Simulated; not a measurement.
# Hf2Zn3K, LDA: a self-consistent calculation at fixed positions

Program: an electronic-structure code (development build), plane waves with its own PAW datasets. The cell is a crystal's, with a point defect. It was generated, and needn't be a real material.

## Input

Lengths are in Å, energies in eV and positions fractional. Keys for the starting density, mixing and convergence are left out.

```yaml
crystal:
  lattice:
    - [0.011931, 4.015361, 3.931531]
    - [3.816612, -0.066274, 4.009736]
    - [3.831478, 4.108432, -0.08114]
  atoms:
    - { symbol: Hf, position: [0.030048, 0.987177, 0.976165] }
    - { symbol: Hf, position: [0.268218, 0.264087, 0.271349] }
    - { symbol: Zn, position: [0.580743, 0.654087, 0.665347] }
    - { symbol: Zn, position: [0.154264, 0.583308, 0.652604] }
    - { symbol: Zn, position: [0.607951, 0.618615, 0.10852] }
    - { symbol: K, position: [0.666821, 0.092851, 0.611383] }
kpoints:
  mp_grid: { grid: [4, 4, 4], shift: [0.5, 0.0, 0.5] }
magnetization:
  spin_polarized: false
scf:
  occupations: { method: fermi_dirac }
  lower_state_search: "off"
hamiltonian:
  pseudopotentials: { kind: paw }
  xc: lda
basis:
  ecutwfc: 420
```

## Result

- Free energy: -42184.6863 eV per cell, -7030.7810 eV per atom (its zero depends on the PAW datasets)
- Energy extrapolated to zero smearing: -42184.5869 eV per cell
- Valence electrons: 97
- k-points at the start of the run: 32
- Spin: not polarised

Electrons near each atom are the smooth valence density's integral over a sphere (radii in Å: Hf 1.40, Zn 1.40, K 1.40). The spheres may overlap, only waves up to 11 Å⁻¹ are summed, and the values aren't ionic charges.

| Atom | Electrons |
|---|---|
| Hf 1 | 23.79 |
| Hf 2 | 23.75 |
| Zn 3 | 11.34 |
| Zn 4 | 11.25 |
| Zn 5 | 11.26 |
| K 6 | 8.16 |

Long-wave Fourier components of the smooth valence density, as its integral over the cell times exp(-iG·r), in electrons:

| h k l | d, Å | Re | Im |
|---|---|---|---|
| 0 0 1 | 4.652 | 10.1 | -3.03 |
| 0 1 0 | 4.629 | 3.11 | -3.02 |
| 1 1 1 | 4.535 | 19.0 | 6.94 |
| 1 0 0 | 4.516 | 4.14 | -16.5 |
| 1 0 1 | 4.093 | 1.16 | 7.02 |
| 1 1 0 | 4.009 | 2.24 | -1.45 |
| 0 1 1 | 3.818 | -6.28 | 6.11 |
| 0 1 -1 | 2.922 | 36.6 | 3.64 |
| 2 1 1 | 2.809 | 27.5 | -6.67 |
| 1 1 2 | 2.801 | 28.3 | -5.54 |
| 1 -1 0 | 2.782 | 36.0 | 4.91 |
| 1 0 -1 | 2.765 | 26.8 | -2.57 |
| 1 2 1 | 2.764 | 34.6 | 0.56 |
| 1 0 2 | 2.479 | 26.2 | 26.9 |

This state isn't known to be the ground state.
